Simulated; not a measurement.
# Ag4Hg2Se4, r2SCAN: a self-consistent calculation at fixed positions

Program: an electronic-structure code (development build), plane waves with its own PAW datasets. The cell is a known structure type with other elements put in, then strained and with its atoms displaced. It was generated, and needn't be a real material.

## Input

Lengths are in Å, energies in eV and positions fractional. Keys for the starting density, mixing and convergence are left out.

```yaml
crystal:
  lattice:
    - [4.118702, 0.020278, -0.044237]
    - [0.040185, 8.192771, 0.023255]
    - [-2.044244, 0.008546, 6.359571]
  atoms:
    - { symbol: Ag, position: [0.627276, 0.149038, 0.410021] }
    - { symbol: Ag, position: [0.37991, 0.652313, 0.089983] }
    - { symbol: Ag, position: [0.367137, 0.850511, 0.592033] }
    - { symbol: Ag, position: [0.629054, 0.351944, 0.907886] }
    - { symbol: Hg, position: [0.002034, 0.994522, 0.995583] }
    - { symbol: Hg, position: [0.00242, 0.499257, 0.502174] }
    - { symbol: Se, position: [0.204734, 0.365343, 0.237286] }
    - { symbol: Se, position: [0.793704, 0.873389, 0.268873] }
    - { symbol: Se, position: [0.801335, 0.62998, 0.767465] }
    - { symbol: Se, position: [0.209728, 0.130851, 0.731739] }
kpoints:
  mp_grid: { grid: [5, 3, 3], shift: [0.5, 0.5, 0.0] }
magnetization:
  spin_polarized: false
scf:
  occupations: { method: fermi_dirac }
  lower_state_search: "off"
hamiltonian:
  pseudopotentials: { kind: paw }
  xc: r2scan
basis:
  ecutwfc: 500
```

## Result

- Free energy: -79985.3491 eV per cell, -7998.5349 eV per atom (its zero depends on the PAW datasets)
- Energy extrapolated to zero smearing: -79985.3489 eV per cell
- Valence electrons: 180
- k-points at the start of the run: 23
- Spin: not polarised

Electrons near each atom are the smooth valence density's integral over a sphere (radii in Å: Ag 1.40, Hg 1.40, Se 1.40). The spheres may overlap, only waves up to 11 Å⁻¹ are summed, and the values aren't ionic charges.

| Atom | Electrons |
|---|---|
| Ag 1 | 18.10 |
| Ag 2 | 18.05 |
| Ag 3 | 18.08 |
| Ag 4 | 18.06 |
| Hg 5 | 18.67 |
| Hg 6 | 18.68 |
| Se 7 | 15.20 |
| Se 8 | 15.20 |
| Se 9 | 15.21 |
| Se 10 | 15.20 |

Long-wave Fourier components of the smooth valence density, as its integral over the cell times exp(-iG·r), in electrons:

| h k l | d, Å | Re | Im |
|---|---|---|---|
| 0 1 0 | 8.192 | 0.66 | 0.28 |
| 0 0 1 | 6.337 | -0.64 | 1.07 |
| 0 1 1 | 5.027 | -3.30 | 0.79 |
| 0 1 -1 | 4.998 | -2.46 | 1.80 |
| 0 2 0 | 4.096 | 8.51 | 1.38 |
| 1 0 -1 | 3.927 | -1.27 | -0.11 |
| 1 0 0 | 3.907 | 2.74 | -0.40 |
| 1 1 -1 | 3.551 | 3.52 | -1.48 |
| 1 1 0 | 3.542 | -1.29 | -0.21 |
| 1 -1 -1 | 3.531 | 1.34 | 0.14 |
| 1 -1 0 | 3.512 | 0.86 | -1.12 |
| 0 2 1 | 3.449 | 18.0 | 1.52 |
| 0 2 -1 | 3.431 | -18.7 | -0.26 |
| 0 0 2 | 3.169 | 3.68 | 1.12 |

This state isn't known to be the ground state.
